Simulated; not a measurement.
# Fe2N4C2, HSE06: a self-consistent calculation at fixed positions

Program: an electronic-structure code (development build), plane waves with its own PAW datasets. The cell is strained, with displaced atoms. It was generated, and needn't be a real material.

## Input

Lengths are in Å, energies in eV and positions fractional. Keys for the starting density, mixing and convergence are left out.

```yaml
crystal:
  lattice:
    - [1.610067, 2.840053, 0.030451]
    - [-1.604123, 2.836622, 0.032157]
    - [-0.004908, 0.103952, 9.47865]
  atoms:
    - { symbol: Fe, position: [0.002274, 0.001867, 0.503517] }
    - { symbol: Fe, position: [0.005314, 0.003604, 0.999094] }
    - { symbol: "N", position: [0.670561, 0.670177, 0.378759] }
    - { symbol: "N", position: [0.329999, 0.336836, 0.87639] }
    - { symbol: "N", position: [0.658327, 0.683303, 0.12138] }
    - { symbol: "N", position: [0.330228, 0.340682, 0.621488] }
    - { symbol: C, position: [0.67748, 0.662643, 0.25132] }
    - { symbol: C, position: [0.324725, 0.341565, 0.749728] }
kpoints:
  mp_grid: { grid: [5, 5, 1], shift: [0, 0, 0] }
magnetization:
  spin_polarized: false
scf:
  occupations: { method: fermi_dirac }
hamiltonian:
  pseudopotentials: { kind: paw }
  xc: hse06
basis:
  ecutwfc: 420
```

## Result

The hybrid ran on the mesh above. Its free energy and density were then corrected to a 6×6×2 mesh, by adding the change that a PBE run showed between the two meshes.

- Free energy: -10992.2299 eV per cell, -1374.0287 eV per atom (its zero depends on the PAW datasets)
- Valence electrons: 60
- k-points at the start of the run: 13
- Spin: not polarised

Electrons near each atom are the smooth valence density's integral over a sphere (radii in Å: Fe 1.40, N 1.02, C 1.06). The spheres may overlap, only waves up to 11 Å⁻¹ are summed, and the values aren't ionic charges.

| Atom | Electrons |
|---|---|
| Fe 1 | 15.43 |
| Fe 2 | 15.40 |
| N 3 | 5.40 |
| N 4 | 5.42 |
| N 5 | 5.35 |
| N 6 | 5.40 |
| C 7 | 5.25 |
| C 8 | 5.34 |

Long-wave Fourier components of the smooth valence density, as the integral over the cell of the density times exp(-iG·r), in electrons:

| h k l | d, Å | Re | Im |
|---|---|---|---|
| 0 0 1 | 9.477 | -0.08 | 0.47 |
| 0 0 2 | 4.739 | 22.1 | -0.42 |
| 0 0 3 | 3.159 | -0.03 | 0.87 |
| 1 1 0 | 2.838 | 13.2 | -0.64 |
| 1 0 0 | 2.799 | 13.7 | -0.64 |
| 0 1 0 | 2.794 | 13.5 | -0.06 |
| 1 1 1 | 2.735 | -10.8 | 0.22 |
| 1 1 -1 | 2.702 | 10.6 | -0.93 |
| 1 0 1 | 2.692 | 10.7 | 0.10 |
| 0 1 1 | 2.689 | 10.9 | -0.19 |
| 1 0 -1 | 2.678 | -10.9 | -0.68 |
| 0 1 -1 | 2.672 | -10.3 | 0.09 |
| 1 1 2 | 2.459 | 21.6 | -1.34 |
| 1 0 2 | 2.421 | 20.9 | -0.57 |

This state isn't known to be the ground state. Spin polarisation was switched off, and a magnetic state may lie much lower.
